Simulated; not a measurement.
# LiSi3Au, PBE: a self-consistent calculation at fixed positions

Program: an electronic-structure code (development build), plane waves with its own PAW datasets. The cell is a known structure type with other elements put in, then strained and with its atoms displaced. It was generated, and needn't be a real material.

## Input

Lengths are in Å, energies in eV and positions fractional. Keys for the starting density, mixing and convergence are left out.

```yaml
crystal:
  lattice:
    - [0.011561, 4.307075, 0.025129]
    - [4.101212, 0.011561, 0.04171]
    - [2.003363, 2.127374, -5.307075]
  atoms:
    - { symbol: Li, position: [0.633714, 0.618553, 0.745805] }
    - { symbol: Si, position: [0.748992, 0.248071, 0.490601] }
    - { symbol: Si, position: [0.24941, 0.748427, 0.499554] }
    - { symbol: Au, position: [0.993487, 0.993551, 0.997511] }
    - { symbol: Si, position: [0.380647, 0.391336, 0.225679] }
kpoints:
  mp_grid: { grid: [5, 5, 4], shift: [0.0, 0.0, 0.5] }
magnetization:
  spin_polarized: false
scf:
  occupations: { method: cold, width: 0.1633 }
  lower_state_search: "off"
hamiltonian:
  pseudopotentials: { kind: paw }
  xc: pbe
basis:
  ecutwfc: 420
```

## Result

- Free energy: -15259.0890 eV per cell, -3051.8178 eV per atom (its zero depends on the PAW datasets)
- Energy extrapolated to zero smearing: -15259.0866 eV per cell
- Valence electrons: 34
- k-points at the start of the run: 50
- Spin: not polarised

Electrons near each atom are the smooth valence density's integral over a sphere (radii in Å: Li 1.40, Si 1.40, Au 1.40). The spheres may overlap, only waves up to 11 Å⁻¹ are summed, and the values aren't ionic charges.

| Atom | Electrons |
|---|---|
| Li 1 | 3.04 |
| Si 2 | 3.04 |
| Si 3 | 3.08 |
| Au 4 | 17.59 |
| Si 5 | 3.20 |

Long-wave Fourier components of the smooth valence density, as its integral over the cell times exp(-iG·r), in electrons:

| h k l | d, Å | Re | Im |
|---|---|---|---|
| 0 0 1 | 5.339 | 11.3 | -0.04 |
| 1 0 0 | 4.011 | 11.5 | 0.89 |
| 1 0 1 | 3.978 | 11.3 | 0.51 |
| 0 1 0 | 3.854 | 11.0 | 0.90 |
| 0 1 1 | 3.803 | 11.1 | 0.36 |
| 1 1 1 | 2.978 | 12.5 | 1.07 |
| 1 -1 0 | 2.962 | 12.5 | -0.09 |
| 1 0 -1 | 2.760 | 12.6 | 0.78 |
| 1 0 2 | 2.728 | 12.3 | 0.16 |
| 0 1 -1 | 2.715 | 12.3 | 0.87 |
| 0 0 2 | 2.670 | 9.43 | 0.15 |
| 0 1 2 | 2.662 | 12.2 | 0.20 |
| 1 1 0 | 2.626 | 11.5 | -0.23 |
| 1 -1 1 | 2.597 | 11.5 | 1.31 |

This state isn't known to be the ground state.
